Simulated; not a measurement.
# Pr2Sc2Se2O5, r2SCAN: a self-consistent calculation at fixed positions

Program: an electronic-structure code (development build), plane waves with its own PAW datasets. The cell is a known structure type with other elements put in, then strained and with its atoms displaced. It was generated, and needn't be a real material.

## Input

Lengths are in Å, energies in eV and positions fractional. Keys for the starting density, mixing and convergence are left out.

```yaml
crystal:
  lattice:
    - [-0.089271, 4.161968, 0.136309]
    - [4.107548, -0.089271, -0.105221]
    - [2.322218, 1.630768, -11.821009]
  atoms:
    - { symbol: Pr, position: [0.34546, 0.321406, 0.325392] }
    - { symbol: Pr, position: [0.671897, 0.67091, 0.656882] }
    - { symbol: Sc, position: [0.091369, 0.072254, 0.839667] }
    - { symbol: Sc, position: [0.916952, 0.929118, 0.149787] }
    - { symbol: Se, position: [0.169002, 0.195778, 0.602748] }
    - { symbol: Se, position: [0.797278, 0.800189, 0.404224] }
    - { symbol: O, position: [0.572939, 0.092849, 0.806225] }
    - { symbol: O, position: [0.097149, 0.587844, 0.803519] }
    - { symbol: O, position: [0.401121, 0.869024, 0.197553] }
    - { symbol: O, position: [0.915647, 0.417398, 0.197537] }
    - { symbol: O, position: [0.008269, 0.009283, 0.993951] }
kpoints:
  mp_grid: { grid: [4, 5, 2], shift: [0.0, 0.0, 0.0] }
magnetization:
  spin_polarized: false
scf:
  occupations: { method: fermi_dirac }
  lower_state_search: standard
hamiltonian:
  pseudopotentials: { kind: paw }
  xc: r2scan
basis:
  ecutwfc: 500
```

## Result

- Free energy: -31993.5789 eV per cell, -2908.5072 eV per atom (its zero depends on the PAW datasets)
- Energy extrapolated to zero smearing: -31993.3093 eV per cell
- Valence electrons: 110
- k-points at the start of the run: 22
- Spin: not polarised

Electrons near each atom are the smooth valence density's integral over a sphere (radii in Å: Pr 1.40, Sc 1.40, Se 1.40, O 0.95). The spheres may overlap, only waves up to 11 Å⁻¹ are summed, and the values aren't ionic charges.

| Atom | Electrons |
|---|---|
| Pr 1 | 10.24 |
| Pr 2 | 10.24 |
| Sc 3 | 10.34 |
| Sc 4 | 10.14 |
| Se 5 | 15.16 |
| Se 6 | 15.14 |
| O 7 | 5.61 |
| O 8 | 5.62 |
| O 9 | 5.64 |
| O 10 | 5.66 |
| O 11 | 5.77 |

Long-wave Fourier components of the smooth valence density, as its integral over the cell times exp(-iG·r), in electrons:

| h k l | d, Å | Re | Im |
|---|---|---|---|
| 0 0 1 | 11.806 | -11.8 | 0.46 |
| 0 0 2 | 5.903 | -19.2 | -1.15 |
| 1 0 0 | 4.136 | 20.4 | -0.19 |
| 0 1 1 | 4.075 | 18.8 | 0.67 |
| 1 0 1 | 4.045 | 17.7 | -0.46 |
| 0 1 0 | 4.007 | 19.2 | 0.69 |
| 0 0 3 | 3.935 | -4.70 | 1.58 |
| 1 0 -1 | 3.776 | -1.32 | -4.57 |
| 0 1 2 | 3.713 | 2.45 | 2.46 |
| 1 0 2 | 3.577 | 3.08 | 0.20 |
| 0 1 -1 | 3.564 | -0.59 | -2.18 |
| 1 0 -2 | 3.224 | 10.7 | 6.13 |
| 0 1 3 | 3.176 | 11.7 | -4.06 |
| 0 1 -2 | 3.022 | 11.0 | 0.44 |

This state isn't known to be the ground state.
